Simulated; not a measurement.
# Rh3SiPr, r2SCAN: a self-consistent calculation at fixed positions

Program: an electronic-structure code (development build), plane waves with its own PAW datasets. The cell is a known structure type with other elements put in, then strained and with its atoms displaced. It was generated, and needn't be a real material.

## Input

Lengths are in Å, energies in eV and positions fractional. Keys for the starting density, mixing and convergence are left out.

```yaml
crystal:
  lattice:
    - [4.320777, -0.016304, -0.048798]
    - [-0.016304, 4.272868, -0.014255]
    - [-0.048798, -0.014255, 4.325164]
  atoms:
    - { symbol: Rh, position: [0.001343, 0.494638, 0.495771] }
    - { symbol: Rh, position: [0.514183, 0.001834, 0.502603] }
    - { symbol: Rh, position: [0.506637, 0.503939, 0.009798] }
    - { symbol: Si, position: [0.474824, 0.495959, 0.509649] }
    - { symbol: Pr, position: [0.991298, 0.014881, 0.042231] }
kpoints:
  mp_grid: { grid: [4, 4, 4], shift: [0.0, 0.5, 0.5] }
magnetization:
  spin_polarized: false
scf:
  occupations: { method: cold, width: 0.0216 }
  lower_state_search: standard
hamiltonian:
  pseudopotentials: { kind: paw }
  xc: r2scan
basis:
  ecutwfc: 500
```

## Result

- Free energy: -26834.5377 eV per cell, -5366.9075 eV per atom (its zero depends on the PAW datasets)
- Energy extrapolated to zero smearing: -26834.5378 eV per cell
- Valence electrons: 68
- k-points at the start of the run: 32
- Spin: not polarised

Electrons near each atom are the smooth valence density's integral over a sphere (radii in Å: Rh 1.40, Si 1.40, Pr 1.40). The spheres may overlap, only waves up to 11 Å⁻¹ are summed, and the values aren't ionic charges.

| Atom | Electrons |
|---|---|
| Rh 1 | 16.73 |
| Rh 2 | 16.73 |
| Rh 3 | 16.68 |
| Si 4 | 5.74 |
| Pr 5 | 10.47 |

Long-wave Fourier components of the smooth valence density, as its integral over the cell times exp(-iG·r), in electrons:

| h k l | d, Å | Re | Im |
|---|---|---|---|
| 0 0 1 | 4.324 | -7.68 | -3.06 |
| 1 0 0 | 4.320 | -7.29 | 1.75 |
| 0 1 0 | 4.273 | -7.37 | -1.12 |
| 1 0 -1 | 3.091 | -4.43 | 1.52 |
| 0 1 -1 | 3.050 | -4.18 | 0.72 |
| 1 -1 0 | 3.050 | -4.14 | 2.16 |
| 0 1 1 | 3.029 | -4.46 | -0.15 |
| 1 1 0 | 3.026 | -4.12 | 0.13 |
| 1 0 1 | 3.022 | -4.26 | -1.26 |
| 1 -1 -1 | 2.505 | 30.2 | 0.75 |
| 1 1 -1 | 2.504 | 30.4 | -0.07 |
| 1 -1 1 | 2.479 | 30.1 | -2.20 |
| 1 1 1 | 2.456 | 29.5 | -2.97 |
| 0 0 2 | 2.162 | 25.1 | -2.29 |

This state isn't known to be the ground state.
